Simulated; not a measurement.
# Sm2Os4, PBE +U: a self-consistent calculation at fixed positions

Program: an electronic-structure code (development build), plane waves with its own PAW datasets. The cell is a known structure type with other elements put in, at an estimated volume. It was generated, and needn't be a real material.

## Input

Lengths are in Å, energies in eV and positions fractional. Keys for the starting density, mixing and convergence are left out.

```yaml
crystal:
  lattice:
    - [0.0, 3.732891, 3.732891]
    - [3.732891, 0.0, 3.732891]
    - [3.732891, 3.732891, 0.0]
  atoms:
    - { symbol: Sm, position: [0.0, 0.0, 0.0] }
    - { symbol: Sm, position: [0.25, 0.25, 0.25] }
    - { symbol: Os, position: [0.625, 0.625, 0.625] }
    - { symbol: Os, position: [0.125, 0.625, 0.625] }
    - { symbol: Os, position: [0.625, 0.625, 0.125] }
    - { symbol: Os, position: [0.625, 0.125, 0.625] }
kpoints:
  mp_grid: { grid: [4, 4, 4], shift: [0.0, 0.0, 0.0] }
magnetization:
  spin_polarized: false
scf:
  occupations: { method: fermi_dirac }
hamiltonian:
  pseudopotentials: { kind: paw }
  xc: pbe
  hubbard:
    projectors: all-electron-ortho-atomic
    sites: [{ species: Sm, l: f, u: 6.79, j: 0.93 }]
basis:
  ecutwfc: 420
```

## Result

- Free energy: -62016.4778 eV per cell, -10336.0796 eV per atom (its zero depends on the PAW datasets)
- Energy extrapolated to zero smearing: -62016.3428 eV per cell
- Valence electrons: 96
- k-points at the start of the run: 36 (the crystal's symmetry wasn't imposed)
- Spin: not polarised

Electrons near each atom are the smooth valence density's integral over a sphere (radii in Å: Sm 1.40, Os 1.40). The spheres may overlap, only waves up to 11 Å⁻¹ are summed, and the values aren't ionic charges.

| Atom | Electrons |
|---|---|
| Sm 1 | 14.05 |
| Sm 2 | 14.05 |
| Os 3 | 15.10 |
| Os 4 | 15.10 |
| Os 5 | 15.10 |
| Os 6 | 15.11 |

Eigenvalues of the Hubbard occupation matrices (for one spin):

- Sm 1 4f: 0.01 0.01 0.01 0.01 0.93 0.93 0.97
- Sm 2 4f: 0.01 0.01 0.01 0.01 0.93 0.93 0.97

Long-wave Fourier components of the smooth valence density, as the integral over the cell of the density times exp(-iG·r), in electrons:

| h k l | d, Å | Re | Im |
|---|---|---|---|
| 0 0 1 | 4.310 | -5.36 | 5.36 |
| 0 1 0 | 4.310 | -5.34 | 5.34 |
| 1 0 0 | 4.310 | -5.36 | 5.36 |
| 1 1 1 | 4.310 | -5.36 | -5.36 |
| 0 1 -1 | 2.640 | 15.1 | 0.00 |
| 1 0 -1 | 2.640 | 15.1 | 0.00 |
| 1 1 2 | 2.640 | 15.1 | 0.00 |
| 1 2 1 | 2.640 | 15.1 | 0.00 |
| 1 -1 0 | 2.640 | 15.1 | 0.00 |
| 2 1 1 | 2.640 | 15.1 | 0.00 |
| 0 1 2 | 2.251 | 15.0 | 15.0 |
| 0 2 1 | 2.251 | 15.1 | 15.1 |
| 1 0 2 | 2.251 | 15.1 | 15.1 |
| 1 1 -1 | 2.251 | 15.1 | -15.1 |

This state isn't known to be the ground state. Spin polarisation was switched off, and a magnetic state may lie much lower.
